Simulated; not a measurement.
# Br4Re2, PBE0: a self-consistent calculation at fixed positions

Program: an electronic-structure code (development build), plane waves with its own PAW datasets. The cell is a known structure type with other elements put in, at an estimated volume. It was generated, and needn't be a real material.

## Input

Lengths are in Å, energies in eV and positions fractional. Keys for the starting density, mixing and convergence are left out.

```yaml
crystal:
  lattice:
    - [0.0, 0.0, 5.67638288]
    - [5.73937027, 0.0, 0.0]
    - [2.86968514, 5.32507124, -2.83819194]
  atoms:
    - { symbol: Br, position: [0.11171, 0.09529, 0.22342] }
    - { symbol: Br, position: [0.88829, 0.90471, 0.77658] }
    - { symbol: Br, position: [0.38829, 0.31871, 0.77658] }
    - { symbol: Br, position: [0.61171, 0.68129, 0.22342] }
    - { symbol: Re, position: [0.25, 0.0, 0.0], spin: 2.0 }
    - { symbol: Re, position: [0.75, 0.0, 0.0], spin: -2.0 }
kpoints:
  mp_grid: { grid: [4, 4, 4], shift: [0, 0, 0] }
magnetization:
  spin_polarized: true
scf:
  occupations: { method: fermi_dirac }
hamiltonian:
  pseudopotentials: { kind: paw }
  xc: pbe0
basis:
  ecutwfc: 420
```

## Result

- Free energy: -32865.5374 eV per cell, -5477.5896 eV per atom (its zero depends on the PAW datasets)
- Energy extrapolated to zero smearing: -32865.5374 eV per cell
- Valence electrons: 58
- k-points at the start of the run: 18
- Spin: collinear
- Total spin moment of the cell: about 0.0 μB

Electrons near each atom are the smooth valence density's integral over a sphere (radii in Å: Br 1.40, Re 1.40). The spheres may overlap, only waves up to 11 Å⁻¹ are summed, and the values aren't ionic charges. The spin moments are the program's own, from other spheres that don't overlap.

| Atom | Electrons | Spin moment, μB |
|---|---|---|
| Br 1 | 6.78 | 0.00 |
| Br 2 | 6.78 | 0.00 |
| Br 3 | 6.78 | 0.00 |
| Br 4 | 6.78 | 0.00 |
| Re 5 | 14.65 | 0.93 |
| Re 6 | 14.65 | -0.93 |

Long-wave Fourier components of the smooth valence density, as its integral over the cell times exp(-iG·r), in electrons:

| h k l | d, Å | Re | Im |
|---|---|---|---|
| 0 0 1 | 5.325 | 27.8 | 0.00 |
| 0 1 0 | 5.052 | 27.9 | 0.00 |
| 0 1 1 | 5.052 | 27.9 | 0.00 |
| 1 1 1 | 3.216 | -12.0 | 0.00 |
| 1 1 -1 | 3.216 | 12.0 | 0.00 |
| 1 -1 0 | 3.216 | 12.0 | 0.00 |
| 1 -1 -2 | 3.216 | -12.0 | 0.00 |
| 0 1 2 | 3.019 | 15.1 | 0.00 |
| 0 1 -1 | 3.019 | 15.1 | 0.00 |
| 0 2 1 | 2.870 | 6.98 | 0.00 |
| 2 0 -1 | 2.838 | -5.51 | 0.00 |
| 0 0 2 | 2.663 | 6.21 | 0.00 |
| 0 2 0 | 2.526 | 12.4 | 0.00 |
| 0 2 2 | 2.526 | 12.4 | 0.00 |

This state isn't known to be the ground state.
